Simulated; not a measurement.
# Ce2C4Co2, a composed functional: a self-consistent calculation at fixed positions

Program: an electronic-structure code (development build), plane waves with its own PAW datasets. The cell matches entry 1539820 of the Crystallography Open Database, at 1.037 times its volume per atom.

## Input

Lengths are in Å, energies in eV and positions fractional. Keys for the starting density, mixing and convergence are left out.

```yaml
crystal:
  lattice:
    - [3.77257313, 2.72541208, 0.0]
    - [3.77257313, -2.72541208, 0.0]
    - [1.11804797, 0.0, -5.33782409]
  atoms:
    - { symbol: Ce, position: [0.073, 0.927, 0.0] }
    - { symbol: Ce, position: [0.927, 0.073, 0.5] }
    - { symbol: C, position: [0.593, 0.963, 0.172] }
    - { symbol: C, position: [0.963, 0.593, 0.672] }
    - { symbol: Co, position: [0.7654, 0.6224, 0.9425] }
    - { symbol: Co, position: [0.6224, 0.7654, 0.4425] }
    - { symbol: C, position: [0.853, 0.997, 0.019] }
    - { symbol: C, position: [0.997, 0.853, 0.519] }
kpoints:
  mp_grid: { grid: [4, 4, 4], shift: [0.0, 0.0, 0.5] }
magnetization:
  spin_polarized: false
scf:
  occupations: { method: fermi_dirac, width: 0.0282 }
  lower_state_search: "off"
hamiltonian:
  pseudopotentials: { kind: paw }
  xc: { exchange: { slater: 0.1, rpw86: 0.9 }, correlation: pbe }
basis:
  ecutwfc: 420
```

## Result

- Free energy: -24330.2794 eV per cell, -3041.2849 eV per atom (its zero depends on the PAW datasets)
- Energy extrapolated to zero smearing: -24330.2686 eV per cell
- Valence electrons: 74
- k-points at the start of the run: 20
- Spin: not polarised

Electrons near each atom are the smooth valence density's integral over a sphere (radii in Å: Ce 1.40, C 1.06, Co 1.39). The spheres may overlap, only waves up to 11 Å⁻¹ are summed, and the values aren't ionic charges.

| Atom | Electrons |
|---|---|
| Ce 1 | 12.92 |
| Ce 2 | 12.92 |
| C 3 | 4.58 |
| C 4 | 4.58 |
| Co 5 | 17.77 |
| Co 6 | 17.77 |
| C 7 | 7.73 |
| C 8 | 7.73 |

Long-wave Fourier components of the smooth valence density, as its integral over the cell times exp(-iG·r), in electrons:

| h k l | d, Å | Re | Im |
|---|---|---|---|
| 0 1 0 | 4.386 | 10.4 | 29.9 |
| 1 0 0 | 4.386 | 10.4 | 29.9 |
| 1 1 0 | 3.692 | -10.0 | -11.0 |
| 0 1 1 | 3.611 | -6.64 | -9.63 |
| 1 0 1 | 3.611 | 6.64 | 9.63 |
| 0 1 -1 | 3.203 | -7.25 | 6.59 |
| 1 0 -1 | 3.203 | 7.25 | -6.59 |
| 1 -1 0 | 2.725 | 20.5 | 0.00 |
| 0 0 2 | 2.669 | 28.0 | 11.2 |
| 1 -1 1 | 2.427 | 8.82 | -16.8 |
| 1 -1 -1 | 2.427 | -8.82 | -16.8 |
| 0 1 2 | 2.414 | -6.97 | 9.40 |
| 1 0 2 | 2.414 | -6.97 | 9.40 |
| 1 1 2 | 2.410 | 9.42 | -17.0 |

This state isn't known to be the ground state.
